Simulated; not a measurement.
# ClF2, r2SCAN: a self-consistent calculation at fixed positions

Program: an electronic-structure code (development build), plane waves with its own PAW datasets. The system is an isolated atom, molecule or cluster in a periodic box.

## Input

Lengths are in Å, energies in eV and positions fractional. Keys for the starting density, mixing and convergence are left out.

```yaml
crystal:
  lattice:
    - [9.623632, 0.0, 0.0]
    - [0.0, 9.623632, 0.0]
    - [0.0, 0.0, 9.623632]
  atoms:
    - { symbol: Cl, position: [0.5, 0.5, 0.5] }
    - { symbol: F, position: [0.635222281, 0.5, 0.593807824] }
    - { symbol: F, position: [0.364777719, 0.5, 0.593807824] }
kpoints:
  mp_grid: { grid: [1, 1, 1], shift: [0.0, 0.0, 0.0] }
magnetization:
  spin_polarized: true
scf:
  occupations: { method: gaussian, width: 0.0421 }
hamiltonian:
  pseudopotentials: { kind: paw }
  xc: r2scan
basis:
  ecutwfc: 500
```

## Result

- Free energy: -2696.2892 eV per cell, -898.7631 eV per atom (its zero depends on the PAW datasets)
- Energy extrapolated to zero smearing: -2696.2892 eV per cell
- Valence electrons: 21
- k-points at the start of the run: 1
- Spin: collinear
- Total spin moment of the cell: about 1.0 μB

Electrons near each atom are the smooth valence density's integral over a sphere (radii in Å: Cl 1.28, F 0.96). The spheres may overlap, only waves up to 11 Å⁻¹ are summed, and the values aren't ionic charges. The spin moments are the program's own, from other spheres that don't overlap.

| Atom | Electrons | Spin moment, μB |
|---|---|---|
| Cl 1 | 7.32 | 0.23 |
| F 2 | 6.80 | 0.20 |
| F 3 | 6.80 | 0.20 |

Long-wave Fourier components of the smooth valence density, as its integral over the cell times exp(-iG·r), in electrons:

| h k l | d, Å | Re | Im |
|---|---|---|---|
| 0 0 1 | 9.624 | -17.8 | 7.70 |
| 0 1 0 | 9.624 | -20.1 | 0.00 |
| 1 0 0 | 9.624 | -15.4 | 0.00 |
| 0 1 1 | 6.805 | 17.0 | -7.48 |
| 0 1 -1 | 6.805 | 17.0 | 7.48 |
| 1 0 1 | 6.805 | 13.2 | -4.91 |
| 1 0 -1 | 6.805 | 13.2 | 4.91 |
| 1 1 0 | 6.805 | 14.7 | 0.00 |
| 1 -1 0 | 6.805 | 14.7 | 0.00 |
| 1 1 1 | 5.556 | -12.6 | 4.78 |
| 1 1 -1 | 5.556 | -12.6 | -4.78 |
| 1 -1 1 | 5.556 | -12.6 | 4.78 |
| 1 -1 -1 | 5.556 | -12.6 | -4.78 |
| 0 0 2 | 4.812 | 9.92 | -11.8 |

This state isn't known to be the ground state.
